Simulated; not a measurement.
# Pt4Mg2Si2, HSE06: a self-consistent calculation at fixed positions

Program: an electronic-structure code (development build), plane waves with its own PAW datasets. The cell is a known structure type with other elements put in, at an estimated volume. It was generated, and needn't be a real material.

## Input

Lengths are in Å, energies in eV and positions fractional. Keys for the starting density, mixing and convergence are left out.

```yaml
crystal:
  lattice:
    - [0.0, 5.535178, 0.0]
    - [5.535178, 0.0, 0.0]
    - [2.767589, 2.767589, -4.883554]
  atoms:
    - { symbol: Pt, position: [0.375, 0.395, 0.75] }
    - { symbol: Pt, position: [0.605, 0.125, 0.25] }
    - { symbol: Pt, position: [0.875, 0.855, 0.75] }
    - { symbol: Pt, position: [0.145, 0.625, 0.25] }
    - { symbol: Mg, position: [0.5, 0.5, 0.0] }
    - { symbol: Mg, position: [0.25, 0.75, 0.5] }
    - { symbol: Si, position: [0.0, 0.0, 0.0] }
    - { symbol: Si, position: [0.75, 0.25, 0.5] }
kpoints:
  mp_grid: { grid: [2, 2, 2], shift: [0, 0, 0] }
magnetization:
  spin_polarized: false
scf:
  occupations: { method: fermi_dirac }
hamiltonian:
  pseudopotentials: { kind: paw }
  xc: hse06
basis:
  ecutwfc: 420
```

## Result

The hybrid ran on the mesh above. Its free energy and density were then corrected to a 4×4×4 mesh, by adding the change that a PBE run showed between the two meshes.

- Free energy: -55219.4557 eV per cell, -6902.4320 eV per atom (its zero depends on the PAW datasets)
- Valence electrons: 100
- k-points at the start of the run: 4
- Spin: not polarised

Electrons near each atom are the smooth valence density's integral over a sphere (radii in Å: Pt 1.40, Mg 1.40, Si 1.40). The spheres may overlap, only waves up to 11 Å⁻¹ are summed, and the values aren't ionic charges.

| Atom | Electrons |
|---|---|
| Pt 1 | 17.27 |
| Pt 2 | 17.27 |
| Pt 3 | 17.27 |
| Pt 4 | 17.27 |
| Mg 5 | 10.39 |
| Mg 6 | 10.39 |
| Si 7 | 3.63 |
| Si 8 | 3.63 |

Long-wave Fourier components of the smooth valence density, as its integral over the cell times exp(-iG·r), in electrons:

| h k l | d, Å | Re | Im |
|---|---|---|---|
| 0 1 0 | 4.816 | -8.69 | 8.69 |
| 1 0 0 | 4.816 | -8.69 | -8.69 |
| 0 1 1 | 4.816 | -8.69 | -8.69 |
| 1 0 1 | 4.816 | -8.69 | 8.69 |
| 1 1 0 | 3.054 | 16.4 | 44.0 |
| 1 1 2 | 3.054 | 16.4 | -44.0 |
| 1 -1 1 | 3.054 | 16.4 | 44.0 |
| 1 -1 -1 | 3.054 | 16.4 | -44.0 |
| 0 1 -1 | 2.806 | -4.37 | -4.37 |
| 1 0 -1 | 2.806 | -4.37 | 4.37 |
| 0 1 2 | 2.806 | -4.37 | 4.37 |
| 1 0 2 | 2.806 | -4.37 | -4.37 |
| 0 2 1 | 2.768 | -24.5 | 0.00 |
| 2 0 1 | 2.768 | -24.5 | 0.00 |

This state isn't known to be the ground state.
